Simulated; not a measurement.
# Fe2P2, r2SCAN: a self-consistent calculation at fixed positions

Program: an electronic-structure code (development build), plane waves with its own PAW datasets. The cell is a known structure type with other elements put in, at an estimated volume. It was generated, and needn't be a real material.

## Input

Lengths are in Å, energies in eV and positions fractional. Keys for the starting density, mixing and convergence are left out.

```yaml
crystal:
  lattice:
    - [5.0153344, 2.5076672, 2.5076672]
    - [2.5076672, 5.0153344, 2.5076672]
    - [2.5076672, 2.5076672, 5.0153344]
  atoms:
    - { symbol: Fe, position: [0.0, 0.0, 0.0], spin: 5.0 }
    - { symbol: Fe, position: [0.5, 0.5, 0.5], spin: -5.0 }
    - { symbol: P, position: [0.25, 0.25, 0.25] }
    - { symbol: P, position: [0.75, 0.75, 0.75] }
kpoints:
  mp_grid: { grid: [6, 6, 6], shift: [0.0, 0.0, 0.0] }
magnetization:
  spin_polarized: true
scf:
  occupations: { method: fermi_dirac, width: 0.0149 }
hamiltonian:
  pseudopotentials: { kind: paw }
  xc: r2scan
basis:
  ecutwfc: 500
```

## Result

- Free energy: -10489.6171 eV per cell, -2622.4043 eV per atom (its zero depends on the PAW datasets)
- Energy extrapolated to zero smearing: -10489.6158 eV per cell
- Valence electrons: 42
- k-points at the start of the run: 32
- Spin: collinear
- Total spin moment of the cell: about 0.0 μB

Electrons near each atom are the smooth valence density's integral over a sphere (radii in Å: Fe 1.40, P 1.39). The spheres may overlap, only waves up to 11 Å⁻¹ are summed, and the values aren't ionic charges. The spin moments are the program's own, from other spheres that don't overlap.

| Atom | Electrons | Spin moment, μB |
|---|---|---|
| Fe 1 | 15.34 | 3.31 |
| Fe 2 | 15.34 | -3.31 |
| P 3 | 4.65 | 0.00 |
| P 4 | 4.65 | 0.00 |

Long-wave Fourier components of the smooth valence density, as its integral over the cell times exp(-iG·r), in electrons:

| h k l | d, Å | Re | Im |
|---|---|---|---|
| 0 1 1 | 2.896 | 18.9 | 0.00 |
| 1 0 1 | 2.896 | 18.9 | 0.00 |
| 1 1 0 | 2.896 | 18.9 | 0.00 |
| 2 2 2 | 2.896 | 18.8 | 0.00 |
| 1 2 1 | 2.508 | 22.3 | 0.00 |
| 1 1 2 | 2.508 | 22.3 | 0.00 |
| 2 1 1 | 2.508 | 22.3 | 0.00 |
| 0 1 -1 | 1.773 | 14.9 | 0.00 |
| 1 0 -1 | 1.773 | 14.9 | 0.00 |
| 1 -1 0 | 1.773 | 14.9 | 0.00 |
| 2 3 3 | 1.773 | 14.8 | 0.00 |
| 3 3 2 | 1.773 | 14.8 | 0.00 |
| 3 2 3 | 1.773 | 14.8 | 0.00 |
| 0 2 0 | 1.512 | 12.6 | 0.00 |

This state isn't known to be the ground state.
